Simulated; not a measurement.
# O9P3KPd, r2SCAN: a self-consistent calculation at fixed positions

Program: an electronic-structure code (development build), plane waves with its own PAW datasets. The cell is a known structure type with other elements put in, at an estimated volume. It was generated, and needn't be a real material.

## Input

Lengths are in Å, energies in eV and positions fractional. Keys for the starting density, mixing and convergence are left out.

```yaml
crystal:
  lattice:
    - [5.053761, 2.917789, 2.32803]
    - [-5.053761, 2.917789, 2.32803]
    - [0.0, -5.835579, 2.32803]
  atoms:
    - { symbol: O, position: [0.6401, 0.9022, 0.9425] }
    - { symbol: O, position: [0.9425, 0.6401, 0.9022] }
    - { symbol: O, position: [0.9022, 0.9425, 0.6401] }
    - { symbol: P, position: [0.4795, 0.0311, 0.8974] }
    - { symbol: P, position: [0.8974, 0.4795, 0.0311] }
    - { symbol: P, position: [0.0311, 0.8974, 0.4795] }
    - { symbol: O, position: [0.2751, 0.8695, 0.6217] }
    - { symbol: O, position: [0.6217, 0.2751, 0.8695] }
    - { symbol: O, position: [0.8695, 0.6217, 0.2751] }
    - { symbol: K, position: [0.4933, 0.4933, 0.4933] }
    - { symbol: O, position: [0.3653, 0.0995, 0.0686] }
    - { symbol: O, position: [0.0686, 0.3653, 0.0995] }
    - { symbol: O, position: [0.0995, 0.0686, 0.3653] }
    - { symbol: Pd, position: [0.0, 0.0, 0.0] }
kpoints:
  mp_grid: { grid: [4, 4, 4], shift: [0.5, 0.5, 0.5] }
magnetization:
  spin_polarized: false
scf:
  occupations: { method: fermi_dirac }
  lower_state_search: "off"
hamiltonian:
  pseudopotentials: { kind: paw }
  xc: r2scan
basis:
  ecutwfc: 500
```

## Result

- Free energy: -15926.9253 eV per cell, -1137.6375 eV per atom (its zero depends on the PAW datasets)
- Energy extrapolated to zero smearing: -15926.8027 eV per cell
- Valence electrons: 96
- k-points at the start of the run: 12
- Spin: not polarised

Electrons near each atom are the smooth valence density's integral over a sphere (radii in Å: O 0.95, P 1.39, K 1.40, Pd 1.40). The spheres may overlap, only waves up to 11 Å⁻¹ are summed, and the values aren't ionic charges.

| Atom | Electrons |
|---|---|
| O 1 | 5.97 |
| O 2 | 5.97 |
| O 3 | 5.97 |
| P 4 | 9.58 |
| P 5 | 9.58 |
| P 6 | 9.58 |
| O 7 | 6.04 |
| O 8 | 6.04 |
| O 9 | 6.04 |
| K 10 | 7.82 |
| O 11 | 5.96 |
| O 12 | 5.96 |
| O 13 | 5.96 |
| Pd 14 | 17.63 |

Long-wave Fourier components of the smooth valence density, as its integral over the cell times exp(-iG·r), in electrons:

| h k l | d, Å | Re | Im |
|---|---|---|---|
| 0 0 1 | 5.459 | 21.9 | 2.72 |
| 1 0 0 | 5.459 | 21.9 | 2.72 |
| 0 1 0 | 5.459 | 21.9 | 2.72 |
| 0 1 -1 | 5.054 | 17.4 | -17.3 |
| 1 0 -1 | 5.054 | 17.4 | 17.3 |
| 1 -1 0 | 5.054 | 17.4 | -17.3 |
| 1 1 -1 | 3.709 | -6.37 | -6.25 |
| 1 -1 1 | 3.709 | -6.37 | -6.25 |
| 1 -1 -1 | 3.709 | -6.37 | 6.25 |
| 0 1 1 | 3.244 | 5.36 | -0.56 |
| 1 0 1 | 3.244 | 5.36 | -0.56 |
| 1 1 0 | 3.244 | 5.36 | -0.56 |
| 0 1 -2 | 2.990 | 12.0 | 1.38 |
| 1 0 -2 | 2.990 | 14.2 | -0.16 |

This state isn't known to be the ground state.
